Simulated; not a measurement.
# AuCrS2, a composed functional: a self-consistent calculation at fixed positions

Program: an electronic-structure code (development build), plane waves with its own PAW datasets. The cell is strained, with displaced atoms. It was generated, and needn't be a real material.

## Input

Lengths are in Å, energies in eV and positions fractional. Keys for the starting density, mixing and convergence are left out.

```yaml
crystal:
  lattice:
    - [1.791623, 3.048805, -0.003357]
    - [-1.841317, 3.077496, -0.018219]
    - [-1.794219, 1.0098, 7.325833]
  atoms:
    - { symbol: Au, position: [0.847785, 0.337435, 0.500025], spin: 0.0 }
    - { symbol: Cr, position: [0.289307, 0.323392, 0.991857], spin: 3.0 }
    - { symbol: S, position: [0.967355, 0.09537, 0.805613], spin: 0.0 }
    - { symbol: S, position: [0.666636, 0.488633, 0.163524], spin: 0.0 }
kpoints:
  mp_grid: { grid: [4, 4, 1], shift: [0, 0, 0] }
magnetization:
  spin_polarized: true
scf:
  occupations: { method: methfessel_paxton, width: 0.0237 }
hamiltonian:
  pseudopotentials: { kind: paw }
  xc:
    exchange: pbe
    correlation: pbe
    exx: [{ coeff: 0.199, omega: 1.077 }, { coeff: 0.056 }]
basis:
  ecutwfc: 420
```

## Result

The hybrid ran on the mesh above. Its free energy and density were then corrected to a 6×6×3 mesh, by adding the change that a PBE run showed between the two meshes.

- Free energy: -18334.5304 eV per cell, -4583.6326 eV per atom (its zero depends on the PAW datasets)
- Valence electrons: 45
- k-points at the start of the run: 10
- Spin: collinear
- Total spin moment of the cell: about 3.0 μB

Electrons near each atom are the smooth valence density's integral over a sphere (radii in Å: Au 1.40, Cr 1.40, S 1.32). The spheres may overlap, only waves up to 11 Å⁻¹ are summed, and the values aren't ionic charges. The spin moments are the program's own, from other spheres that don't overlap.

| Atom | Electrons | Spin moment, μB |
|---|---|---|
| Au 1 | 17.82 | -0.01 |
| Cr 2 | 13.35 | 2.67 |
| S 3 | 5.53 | -0.07 |
| S 4 | 5.45 | -0.07 |

Long-wave Fourier components of the smooth valence density, as its integral over the cell times exp(-iG·r), in electrons:

| h k l | d, Å | Re | Im |
|---|---|---|---|
| 0 0 1 | 7.337 | -0.05 | 1.11 |
| 0 0 2 | 3.668 | 19.8 | 0.20 |
| 0 1 1 | 3.110 | 3.12 | 5.39 |
| 1 0 0 | 3.074 | 5.84 | 3.46 |
| 1 1 0 | 3.036 | 1.50 | -7.96 |
| 0 1 0 | 3.034 | -10.8 | -20.2 |
| 1 0 -1 | 2.984 | -10.6 | -20.5 |
| 1 1 1 | 2.945 | -11.2 | 15.7 |
| 0 1 2 | 2.719 | -8.36 | -13.1 |
| 1 0 1 | 2.707 | -6.46 | -13.2 |
| 1 1 -1 | 2.684 | -8.45 | 13.6 |
| 0 1 -1 | 2.573 | -0.22 | -2.22 |
| 1 0 -2 | 2.532 | 0.75 | -2.66 |
| 1 1 2 | 2.506 | -5.38 | -2.99 |

This state isn't known to be the ground state.
